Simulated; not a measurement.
# F4Lu2, PBEsol: a self-consistent calculation at fixed positions

Program: an electronic-structure code (development build), plane waves with its own PAW datasets. The cell is a known structure type with other elements put in, at an estimated volume. It was generated, and needn't be a real material.

## Input

Lengths are in Å, energies in eV and positions fractional. Keys for the starting density, mixing and convergence are left out.

```yaml
crystal:
  lattice:
    - [3.782593, 0.0, 0.0]
    - [0.0, 3.410521, 0.0]
    - [-1.602001, 0.0, 6.933497]
  atoms:
    - { symbol: F, position: [0.0491, 0.25, 0.614] }
    - { symbol: F, position: [0.9509, 0.75, 0.386] }
    - { symbol: Lu, position: [0.4108, 0.25, 0.2901] }
    - { symbol: Lu, position: [0.5892, 0.75, 0.7099] }
    - { symbol: F, position: [0.8006, 0.25, 0.0156] }
    - { symbol: F, position: [0.1994, 0.75, 0.9844] }
kpoints:
  mp_grid: { grid: [5, 5, 3], shift: [0.5, 0.0, 0.0] }
magnetization:
  spin_polarized: false
scf:
  occupations: { method: cold, width: 0.0113 }
  lower_state_search: "off"
hamiltonian:
  pseudopotentials: { kind: paw }
  xc: pbesol
total_charge: 1
basis:
  ecutwfc: 420
```

## Result

- Free energy: -32440.4233 eV per cell, -5406.7372 eV per atom (its zero depends on the PAW datasets)
- Energy extrapolated to zero smearing: -32440.4233 eV per cell
- Valence electrons: 77
- k-points at the start of the run: 24
- Spin: not polarised

Electrons near each atom are the smooth valence density's integral over a sphere (radii in Å: F 0.96, Lu 1.40). The spheres may overlap, only waves up to 11 Å⁻¹ are summed, and the values aren't ionic charges.

| Atom | Electrons |
|---|---|
| F 1 | 6.61 |
| F 2 | 6.61 |
| Lu 3 | 22.40 |
| Lu 4 | 22.40 |
| F 5 | 6.59 |
| F 6 | 6.59 |

Long-wave Fourier components of the smooth valence density, as its integral over the cell times exp(-iG·r), in electrons:

| h k l | d, Å | Re | Im |
|---|---|---|---|
| 0 0 1 | 6.934 | -7.83 | 0.00 |
| 1 0 0 | 3.686 | -17.0 | 0.00 |
| 1 0 -1 | 3.608 | 19.0 | 0.00 |
| 0 0 2 | 3.467 | -18.8 | 0.00 |
| 0 1 1 | 3.060 | -27.2 | 0.00 |
| 0 1 -1 | 3.060 | 27.2 | 0.00 |
| 1 0 1 | 2.987 | -11.5 | 0.00 |
| 1 0 -2 | 2.868 | 21.9 | 0.00 |
| 1 1 0 | 2.503 | -9.94 | 0.00 |
| 1 -1 0 | 2.503 | 9.94 | 0.00 |
| 1 1 -1 | 2.479 | -15.3 | 0.00 |
| 1 -1 -1 | 2.479 | 15.3 | 0.00 |
| 0 1 2 | 2.431 | 3.18 | 0.00 |
| 0 1 -2 | 2.431 | -3.18 | 0.00 |

This state isn't known to be the ground state.
